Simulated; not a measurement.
# Tl2Sc6B2, revPBE: a self-consistent calculation at fixed positions

Program: an electronic-structure code (development build), plane waves with its own PAW datasets. The cell is strained, with displaced atoms. It was generated, and needn't be a real material.

## Input

Lengths are in Å, energies in eV and positions fractional. Keys for the starting density, mixing and convergence are left out.

```yaml
crystal:
  lattice:
    - [8.973737, 0.087927, -0.01651]
    - [0.043964, 4.473312, -0.008613]
    - [-0.008255, -0.008613, 4.503873]
  atoms:
    - { symbol: Tl, position: [0.022043, 0.067275, 0.953683] }
    - { symbol: Tl, position: [0.490924, 0.051191, 0.995685] }
    - { symbol: Sc, position: [0.010443, 0.523357, 0.493637] }
    - { symbol: Sc, position: [0.470345, 0.468366, 0.540308] }
    - { symbol: Sc, position: [0.260226, 0.959886, 0.575689] }
    - { symbol: Sc, position: [0.784479, 0.982778, 0.473953] }
    - { symbol: Sc, position: [0.226769, 0.490024, 0.96676] }
    - { symbol: Sc, position: [0.7703, 0.486598, 0.986169] }
    - { symbol: B, position: [0.25679, 0.507783, 0.516045] }
    - { symbol: B, position: [0.724135, 0.520254, 0.529784] }
kpoints:
  mp_grid: { grid: [2, 4, 4], shift: [0.0, 0.0, 0.0] }
magnetization:
  spin_polarized: false
scf:
  occupations: { method: gaussian, width: 0.1494 }
  lower_state_search: "off"
hamiltonian:
  pseudopotentials: { kind: paw }
  xc: revpbe
basis:
  ecutwfc: 420
```

## Result

- Free energy: -36055.0217 eV per cell, -3605.5022 eV per atom (its zero depends on the PAW datasets)
- Energy extrapolated to zero smearing: -36054.9807 eV per cell
- Valence electrons: 98
- k-points at the start of the run: 20
- Spin: not polarised

Electrons near each atom are the smooth valence density's integral over a sphere (radii in Å: Tl 1.40, Sc 1.40, B 1.15). The spheres may overlap, only waves up to 11 Å⁻¹ are summed, and the values aren't ionic charges.

| Atom | Electrons |
|---|---|
| Tl 1 | 11.65 |
| Tl 2 | 11.47 |
| Sc 3 | 9.79 |
| Sc 4 | 10.03 |
| Sc 5 | 10.00 |
| Sc 6 | 9.71 |
| Sc 7 | 10.00 |
| Sc 8 | 9.75 |
| B 9 | 3.43 |
| B 10 | 2.95 |

Long-wave Fourier components of the smooth valence density, as its integral over the cell times exp(-iG·r), in electrons:

| h k l | d, Å | Re | Im |
|---|---|---|---|
| 1 0 0 | 8.972 | 3.77 | -5.17 |
| 0 0 1 | 4.504 | -1.29 | 10.5 |
| 2 0 0 | 4.486 | -1.56 | 4.10 |
| 0 1 0 | 4.473 | -3.38 | -5.21 |
| 1 1 0 | 4.035 | -0.81 | 2.13 |
| 1 0 -1 | 4.031 | -5.79 | 0.04 |
| 1 0 1 | 4.019 | 6.93 | -0.28 |
| 1 -1 0 | 3.972 | -1.31 | -1.23 |
| 2 1 0 | 3.199 | 4.21 | -5.65 |
| 2 0 -1 | 3.184 | 3.75 | -4.95 |
| 0 1 -1 | 3.180 | 3.65 | -8.52 |
| 2 0 1 | 3.173 | 4.28 | -6.85 |
| 0 1 1 | 3.168 | 5.07 | -8.28 |
| 2 -1 0 | 3.137 | 4.82 | 8.66 |

This state isn't known to be the ground state.
